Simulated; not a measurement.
# SrSi4, r2SCAN: a self-consistent calculation at fixed positions

Program: an electronic-structure code (development build), plane waves with its own PAW datasets. The cell is a known structure type with other elements put in, then strained and with its atoms displaced. It was generated, and needn't be a real material.

## Input

Lengths are in Å, energies in eV and positions fractional. Keys for the starting density, mixing and convergence are left out.

```yaml
crystal:
  lattice:
    - [-0.002572, 4.318656, 0.012965]
    - [4.329289, -0.002572, -0.000452]
    - [2.163906, 2.142347, -5.18917]
  atoms:
    - { symbol: Sr, position: [0.049214, 0.988377, 0.977026] }
    - { symbol: Si, position: [0.370782, 0.381208, 0.230213] }
    - { symbol: Si, position: [0.596813, 0.599372, 0.783742] }
    - { symbol: Si, position: [0.752937, 0.231166, 0.508949] }
    - { symbol: Si, position: [0.24887, 0.73678, 0.520226] }
kpoints:
  mp_grid: { grid: [5, 5, 4], shift: [0.0, 0.5, 0.5] }
magnetization:
  spin_polarized: false
scf:
  occupations: { method: fermi_dirac }
  lower_state_search: "off"
hamiltonian:
  pseudopotentials: { kind: paw }
  xc: r2scan
basis:
  ecutwfc: 500
```

## Result

- Free energy: -6110.5860 eV per cell, -1222.1172 eV per atom (its zero depends on the PAW datasets)
- Energy extrapolated to zero smearing: -6110.5436 eV per cell
- Valence electrons: 26
- k-points at the start of the run: 50
- Spin: not polarised

Electrons near each atom are the smooth valence density's integral over a sphere (radii in Å: Sr 1.40, Si 1.40). The spheres may overlap, only waves up to 11 Å⁻¹ are summed, and the values aren't ionic charges.

| Atom | Electrons |
|---|---|
| Sr 1 | 8.12 |
| Si 2 | 3.41 |
| Si 3 | 3.52 |
| Si 4 | 3.24 |
| Si 5 | 3.25 |

Long-wave Fourier components of the smooth valence density, as its integral over the cell times exp(-iG·r), in electrons:

| h k l | d, Å | Re | Im |
|---|---|---|---|
| 0 0 1 | 5.195 | 2.95 | 1.52 |
| 0 1 1 | 3.997 | 2.80 | 1.28 |
| 1 0 0 | 3.996 | 2.92 | -2.20 |
| 0 1 0 | 3.996 | 3.15 | 0.28 |
| 1 0 1 | 3.979 | 3.11 | -1.20 |
| 1 -1 0 | 3.059 | 4.35 | -1.42 |
| 1 1 1 | 3.056 | 4.66 | -0.16 |
| 1 0 -1 | 2.710 | 4.31 | -1.64 |
| 0 1 2 | 2.705 | 4.67 | 1.37 |
| 0 1 -1 | 2.704 | 4.78 | -0.19 |
| 1 0 2 | 2.694 | 4.64 | -0.07 |
| 1 -1 -1 | 2.641 | 4.87 | -1.95 |
| 1 1 0 | 2.639 | 5.32 | -0.75 |
| 1 -1 1 | 2.631 | 5.28 | -1.14 |

This state isn't known to be the ground state.
